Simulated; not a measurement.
# P2Cu2Hf2, PBE: a self-consistent calculation at fixed positions

Program: an electronic-structure code (development build), plane waves with its own PAW datasets. The cell is strained, with displaced atoms. It was generated, and needn't be a real material.

## Input

Lengths are in Å, energies in eV and positions fractional. Keys for the starting density, mixing and convergence are left out.

```yaml
crystal:
  lattice:
    - [6.114206, 3.469148, -0.272393]
    - [-1.909871, 3.247103, 0.077472]
    - [-0.28365, -0.018712, 6.217233]
  atoms:
    - { symbol: P, position: [0.174132, 0.461067, 0.22498] }
    - { symbol: P, position: [0.682184, 0.060443, 0.261966] }
    - { symbol: Cu, position: [0.145436, 0.455808, 0.652919] }
    - { symbol: Cu, position: [0.67112, 0.032213, 0.61392] }
    - { symbol: Hf, position: [0.002242, 0.988713, 0.021286] }
    - { symbol: Hf, position: [0.521208, 0.486237, 0.992465] }
kpoints:
  mp_grid: { grid: [3, 5, 3], shift: [0.5, 0.0, 0.0] }
magnetization:
  spin_polarized: false
scf:
  occupations: { method: fermi_dirac }
  lower_state_search: "off"
hamiltonian:
  pseudopotentials: { kind: paw }
  xc: pbe
basis:
  ecutwfc: 420
```

## Result

- Free energy: -46202.4999 eV per cell, -7700.4166 eV per atom (its zero depends on the PAW datasets)
- Energy extrapolated to zero smearing: -46202.4620 eV per cell
- Valence electrons: 100
- k-points at the start of the run: 23
- Spin: not polarised

Electrons near each atom are the smooth valence density's integral over a sphere (radii in Å: P 1.39, Cu 1.40, Hf 1.40). The spheres may overlap, only waves up to 11 Å⁻¹ are summed, and the values aren't ionic charges.

| Atom | Electrons |
|---|---|
| P 1 | 4.52 |
| P 2 | 4.59 |
| Cu 3 | 18.04 |
| Cu 4 | 18.28 |
| Hf 5 | 23.77 |
| Hf 6 | 23.64 |

Long-wave Fourier components of the smooth valence density, as its integral over the cell times exp(-iG·r), in electrons:

| h k l | d, Å | Re | Im |
|---|---|---|---|
| 1 0 0 | 7.012 | 2.85 | 4.50 |
| 0 0 1 | 6.199 | 22.9 | 16.1 |
| 1 0 -1 | 4.838 | -0.54 | -0.86 |
| 1 0 1 | 4.472 | 1.67 | -2.43 |
| 0 1 0 | 3.764 | 0.24 | -9.58 |
| 2 0 0 | 3.506 | 21.7 | -37.4 |
| 1 -1 0 | 3.335 | 18.7 | 23.8 |
| 1 1 0 | 3.299 | 18.4 | 27.4 |
| 0 1 1 | 3.276 | 0.86 | -1.18 |
| 0 1 -1 | 3.162 | -7.70 | 9.49 |
| 2 0 -1 | 3.161 | 26.1 | 19.7 |
| 0 0 2 | 3.099 | 27.7 | -32.0 |
| 1 -1 -1 | 3.031 | 59.8 | -10.7 |
| 2 0 1 | 2.953 | 58.2 | 4.01 |

This state isn't known to be the ground state.
